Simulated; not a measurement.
# Mn3Tb, PBE: a self-consistent calculation at fixed positions

Program: an electronic-structure code (development build), plane waves with its own PAW datasets. The cell is a known structure type with other elements put in, at an estimated volume. It was generated, and needn't be a real material.

## Input

Lengths are in Å, energies in eV and positions fractional. Keys for the starting density, mixing and convergence are left out.

```yaml
crystal:
  lattice:
    - [4.07535921, 0.0, 0.0]
    - [0.0, 4.07535921, 0.0]
    - [0.0, 0.0, 4.07535921]
  atoms:
    - { symbol: Mn, position: [0.0, 0.5, 0.5], spin: 4.5 }
    - { symbol: Mn, position: [0.5, 0.0, 0.5], spin: -4.5 }
    - { symbol: Mn, position: [0.5, 0.5, 0.0], spin: 4.5 }
    - { symbol: Tb, position: [0.0, 0.0, 0.0], spin: -6.0 }
kpoints:
  mp_grid: { grid: [5, 5, 5], shift: [0.0, 0.0, 0.0] }
magnetization:
  spin_polarized: true
scf:
  occupations: { method: cold, width: 0.0163 }
hamiltonian:
  pseudopotentials: { kind: paw }
  xc: pbe
basis:
  ecutwfc: 420
```

## Result

- Free energy: -21638.8207 eV per cell, -5409.7052 eV per atom (its zero depends on the PAW datasets)
- Energy extrapolated to zero smearing: -21638.8206 eV per cell
- Valence electrons: 64
- k-points at the start of the run: 63 (the crystal's symmetry wasn't imposed)
- Spin: collinear
- Total spin moment of the cell: about -15.4 μB

Electrons near each atom are the smooth valence density's integral over a sphere (radii in Å: Mn 1.40, Tb 1.40). The spheres may overlap, only waves up to 11 Å⁻¹ are summed, and the values aren't ionic charges. The spin moments are the program's own, from other spheres that don't overlap.

| Atom | Electrons | Spin moment, μB |
|---|---|---|
| Mn 1 | 14.30 | -3.19 |
| Mn 2 | 14.29 | -3.20 |
| Mn 3 | 14.30 | -3.19 |
| Tb 4 | 17.02 | -5.84 |

Long-wave Fourier components of the smooth valence density, as its integral over the cell times exp(-iG·r), in electrons:

| h k l | d, Å | Re | Im |
|---|---|---|---|
| 0 0 1 | 4.075 | 1.95 | 0.00 |
| 0 1 0 | 4.075 | 1.94 | 0.00 |
| 1 0 0 | 4.075 | 1.95 | 0.00 |
| 0 1 1 | 2.882 | 1.02 | 0.00 |
| 0 1 -1 | 2.882 | 1.02 | 0.00 |
| 1 0 1 | 2.882 | 1.02 | 0.00 |
| 1 0 -1 | 2.882 | 1.02 | 0.00 |
| 1 1 0 | 2.882 | 1.02 | 0.00 |
| 1 -1 0 | 2.882 | 1.02 | 0.00 |
| 1 1 1 | 2.353 | 35.2 | 0.00 |
| 1 1 -1 | 2.353 | 35.2 | 0.00 |
| 1 -1 1 | 2.353 | 35.2 | 0.00 |
| 1 -1 -1 | 2.353 | 35.2 | 0.00 |
| 0 0 2 | 2.038 | 30.7 | 0.00 |

This state isn't known to be the ground state. An open f shell has many self-consistent states, and a run often ends in a higher one.
